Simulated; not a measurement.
# W4K2, r2SCAN0: a self-consistent calculation at fixed positions

Program: an electronic-structure code (development build), plane waves with its own PAW datasets. The cell is a known structure type with other elements put in, at an estimated volume. It was generated, and needn't be a real material.

## Input

Lengths are in Å, energies in eV and positions fractional. Keys for the starting density, mixing and convergence are left out.

```yaml
crystal:
  lattice:
    - [0.0, 4.290807, 4.290807]
    - [4.290807, 0.0, 4.290807]
    - [4.290807, 4.290807, 0.0]
  atoms:
    - { symbol: W, position: [0.625, 0.625, 0.625] }
    - { symbol: W, position: [0.125, 0.625, 0.625] }
    - { symbol: W, position: [0.625, 0.625, 0.125] }
    - { symbol: W, position: [0.625, 0.125, 0.625] }
    - { symbol: K, position: [0.0, 0.0, 0.0] }
    - { symbol: K, position: [0.25, 0.25, 0.25] }
kpoints:
  mp_grid: { grid: [2, 2, 2], shift: [0, 0, 0] }
magnetization:
  spin_polarized: false
scf:
  occupations: { method: fermi_dirac }
hamiltonian:
  pseudopotentials: { kind: paw }
  xc: r2scan0
basis:
  ecutwfc: 500
```

## Result

The hybrid ran on the mesh above. Its free energy and density were then corrected to a 4×4×4 mesh, by adding the change that an r2SCAN run showed between the two meshes.

- Free energy: -44642.7360 eV per cell, -7440.4560 eV per atom (its zero depends on the PAW datasets)
- Valence electrons: 74
- k-points at the start of the run: 3
- Spin: not polarised

Electrons near each atom are the smooth valence density's integral over a sphere (radii in Å: W 1.40, K 1.40). The spheres may overlap, only waves up to 11 Å⁻¹ are summed, and the values aren't ionic charges.

| Atom | Electrons |
|---|---|
| W 1 | 11.98 |
| W 2 | 11.98 |
| W 3 | 11.98 |
| W 4 | 11.98 |
| K 5 | 7.92 |
| K 6 | 7.92 |

Long-wave Fourier components of the smooth valence density, as its integral over the cell times exp(-iG·r), in electrons:

| h k l | d, Å | Re | Im |
|---|---|---|---|
| 0 0 1 | 4.955 | -8.31 | 8.31 |
| 0 1 0 | 4.955 | -8.31 | 8.31 |
| 1 0 0 | 4.955 | -8.31 | 8.31 |
| 1 1 1 | 4.955 | -8.31 | -8.31 |
| 1 2 1 | 3.034 | 10.4 | 0.00 |
| 2 1 1 | 3.034 | 10.4 | 0.00 |
| 0 1 -1 | 3.034 | 10.4 | 0.00 |
| 1 0 -1 | 3.034 | 10.4 | 0.00 |
| 1 1 2 | 3.034 | 10.4 | 0.00 |
| 1 -1 0 | 3.034 | 10.4 | 0.00 |
| 0 1 2 | 2.587 | 12.7 | 12.7 |
| 0 2 1 | 2.587 | 12.7 | 12.7 |
| 1 0 2 | 2.587 | 12.7 | 12.7 |
| 1 1 -1 | 2.587 | 12.7 | -12.7 |

This state isn't known to be the ground state.
